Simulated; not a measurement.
# O6Cr2, PBE +U with spin-orbit coupling: a self-consistent calculation at fixed positions

Program: an electronic-structure code (development build), plane waves with its own PAW datasets. The cell is strained, with displaced atoms. It was generated, and needn't be a real material.

## Input

Lengths are in Å, energies in eV and positions fractional. Keys for the starting density, mixing and convergence are left out.

```yaml
crystal:
  lattice:
    - [2.27480463, 4.20582558, -0.08347292]
    - [2.33587638, -4.24000493, 0.03624976]
    - [0.05663032, 0.08035145, -5.67111999]
  atoms:
    - { symbol: O, position: [0.14333728, 0.46708154, 0.75476698] }
    - { symbol: O, position: [0.45751246, 0.14144684, 0.24287678] }
    - { symbol: Cr, position: [0.91823354, 0.1173556, 0.74557496], spin: 3, spin_axis: [0.00998, 0.01417, -0.99985] }
    - { symbol: Cr, position: [0.08503481, 0.88084206, 0.26137311], spin: 3, spin_axis: [0.00998, 0.01417, -0.99985] }
    - { symbol: O, position: [0.90050645, 0.89622678, 0.00105715] }
    - { symbol: O, position: [0.89382067, 0.87906955, 0.50401264] }
    - { symbol: O, position: [0.64816652, 0.19348958, 0.74951058] }
    - { symbol: O, position: [0.21947742, 0.65566469, 0.25808039] }
kpoints:
  mp_grid: { grid: [5, 5, 3], shift: [0.5, 0.0, 0.0] }
magnetization:
  noncollinear: true
  spin_orbit: true
scf:
  occupations: { method: cold, width: 0.1292 }
hamiltonian:
  pseudopotentials: { kind: paw_fr }
  xc: pbe
  hubbard:
    projectors: all-electron-ortho-atomic
    sites: [{ species: Cr, l: d, u_eff: 4.24 }]
basis:
  ecutwfc: 420
```

## Result

- Free energy: -10143.9327 eV per cell, -1267.9916 eV per atom (its zero depends on the PAW datasets)
- Energy extrapolated to zero smearing: -10143.9327 eV per cell
- Valence electrons: 64
- k-points at the start of the run: 75
- Spin: spinor wavefunctions, with every site's spin moment under 0.01 μB

Electrons near each atom are the smooth valence density's integral over a sphere (radii in Å: O 0.95, Cr 1.40). The spheres may overlap, only waves up to 11 Å⁻¹ are summed, and the values aren't ionic charges.

| Atom | Electrons |
|---|---|
| O 1 | 5.98 |
| O 2 | 5.77 |
| Cr 3 | 17.56 |
| Cr 4 | 17.48 |
| O 5 | 5.72 |
| O 6 | 5.88 |
| O 7 | 5.78 |
| O 8 | 5.76 |

Eigenvalues of the Hubbard occupation matrices (spin and orbital together):

- Cr 3 3d: 0.40 0.40 0.42 0.42 0.43 0.43 0.45 0.45 0.49 0.49
- Cr 4 3d: 0.39 0.39 0.42 0.42 0.43 0.43 0.46 0.46 0.49 0.49

Long-wave Fourier components of the smooth valence density, as its integral over the cell times exp(-iG·r), in electrons:

| h k l | d, Å | Re | Im |
|---|---|---|---|
| 0 0 1 | 5.668 | -1.02 | 0.08 |
| 1 -1 0 | 4.221 | 2.75 | -0.28 |
| 0 1 0 | 4.072 | 20.7 | 1.20 |
| 1 0 0 | 4.020 | 22.7 | -0.27 |
| 1 -1 1 | 3.433 | -24.4 | 0.59 |
| 1 -1 -1 | 3.340 | 23.7 | 0.57 |
| 1 0 1 | 3.329 | -16.6 | 4.04 |
| 0 1 1 | 3.314 | 18.4 | -4.18 |
| 0 1 -1 | 3.300 | -18.8 | 2.07 |
| 1 0 -1 | 3.232 | 14.7 | -3.74 |
| 0 0 2 | 2.834 | -25.9 | 0.79 |
| 1 -2 0 | 2.418 | 4.07 | -13.6 |
| 2 -1 0 | 2.386 | 8.38 | 12.4 |
| 1 -1 2 | 2.385 | 13.8 | -1.13 |

This state isn't known to be the ground state.
